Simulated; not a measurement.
# Li8Ho4Br4, a composed functional: a self-consistent calculation at fixed positions

Program: an electronic-structure code (development build), plane waves with its own PAW datasets. The cell is a known structure type with other elements put in, at an estimated volume. It was generated, and needn't be a real material.

## Input

Lengths are in Å, energies in eV and positions fractional. Keys for the starting density, mixing and convergence are left out.

```yaml
crystal:
  lattice:
    - [6.71822932, 0.0, 0.0]
    - [0.0, 7.82192455, 0.0]
    - [0.0, -1.001e-05, 7.20834069]
  atoms:
    - { symbol: Li, position: [0.37857, 0.35009, 0.04479] }
    - { symbol: Li, position: [0.18766, 0.10327, 0.60473] }
    - { symbol: Li, position: [0.12143, 0.64992, 0.5448] }
    - { symbol: Li, position: [0.31234, 0.89673, 0.10473] }
    - { symbol: Li, position: [0.87857, 0.14992, 0.95521] }
    - { symbol: Li, position: [0.68766, 0.39673, 0.39527] }
    - { symbol: Li, position: [0.62143, 0.85008, 0.45521] }
    - { symbol: Li, position: [0.81234, 0.60327, 0.89527] }
    - { symbol: Ho, position: [0.21346, 0.62605, 0.90368] }
    - { symbol: Ho, position: [0.28654, 0.37395, 0.40368] }
    - { symbol: Ho, position: [0.71346, 0.87395, 0.09632] }
    - { symbol: Ho, position: [0.78654, 0.12605, 0.59632] }
    - { symbol: Br, position: [0.21708, 0.12225, 0.92598] }
    - { symbol: Br, position: [0.28292, 0.87775, 0.42598] }
    - { symbol: Br, position: [0.71708, 0.37775, 0.07402] }
    - { symbol: Br, position: [0.78292, 0.62225, 0.57403] }
kpoints:
  mp_grid: { grid: [3, 3, 3], shift: [0.0, 0.5, 0.5] }
magnetization:
  spin_polarized: false
scf:
  occupations: { method: fermi_dirac, width: 0.0476 }
  lower_state_search: "off"
hamiltonian:
  pseudopotentials: { kind: paw }
  xc: { exchange: pbe, correlation: pbe }
basis:
  ecutwfc: 420
```

## Result

- Free energy: -58034.9323 eV per cell, -3627.1833 eV per atom (its zero depends on the PAW datasets)
- Energy extrapolated to zero smearing: -58034.3043 eV per cell
- Valence electrons: 136
- k-points at the start of the run: 8
- Spin: not polarised

Electrons near each atom are the smooth valence density's integral over a sphere (radii in Å: Li 1.40, Ho 1.40, Br 1.40). The spheres may overlap, only waves up to 11 Å⁻¹ are summed, and the values aren't ionic charges.

| Atom | Electrons |
|---|---|
| Li 1 | 3.18 |
| Li 2 | 3.10 |
| Li 3 | 3.18 |
| Li 4 | 3.10 |
| Li 5 | 3.18 |
| Li 6 | 3.10 |
| Li 7 | 3.18 |
| Li 8 | 3.10 |
| Ho 9 | 19.02 |
| Ho 10 | 19.02 |
| Ho 11 | 19.02 |
| Ho 12 | 19.02 |
| Br 13 | 6.21 |
| Br 14 | 6.21 |
| Br 15 | 6.21 |
| Br 16 | 6.21 |

Long-wave Fourier components of the smooth valence density, as its integral over the cell times exp(-iG·r), in electrons:

| h k l | d, Å | Re | Im |
|---|---|---|---|
| 0 1 1 | 5.301 | 0.00 | 25.8 |
| 0 1 -1 | 5.301 | 0.00 | 25.8 |
| 1 1 0 | 5.096 | 0.00 | 30.5 |
| 1 -1 0 | 5.096 | 0.00 | 30.5 |
| 1 0 1 | 4.915 | 0.00 | 15.0 |
| 1 0 -1 | 4.915 | 0.00 | -15.0 |
| 1 1 1 | 4.161 | -4.71 | 18.5 |
| 1 1 -1 | 4.161 | -4.71 | -18.5 |
| 1 -1 1 | 4.161 | -4.71 | -18.5 |
| 1 -1 -1 | 4.161 | -4.71 | 18.5 |
| 0 2 0 | 3.911 | -0.63 | 0.00 |
| 0 0 2 | 3.604 | 39.4 | 0.00 |
| 0 2 1 | 3.438 | 46.7 | 0.00 |
| 0 2 -1 | 3.438 | -46.7 | 0.00 |

This state isn't known to be the ground state.
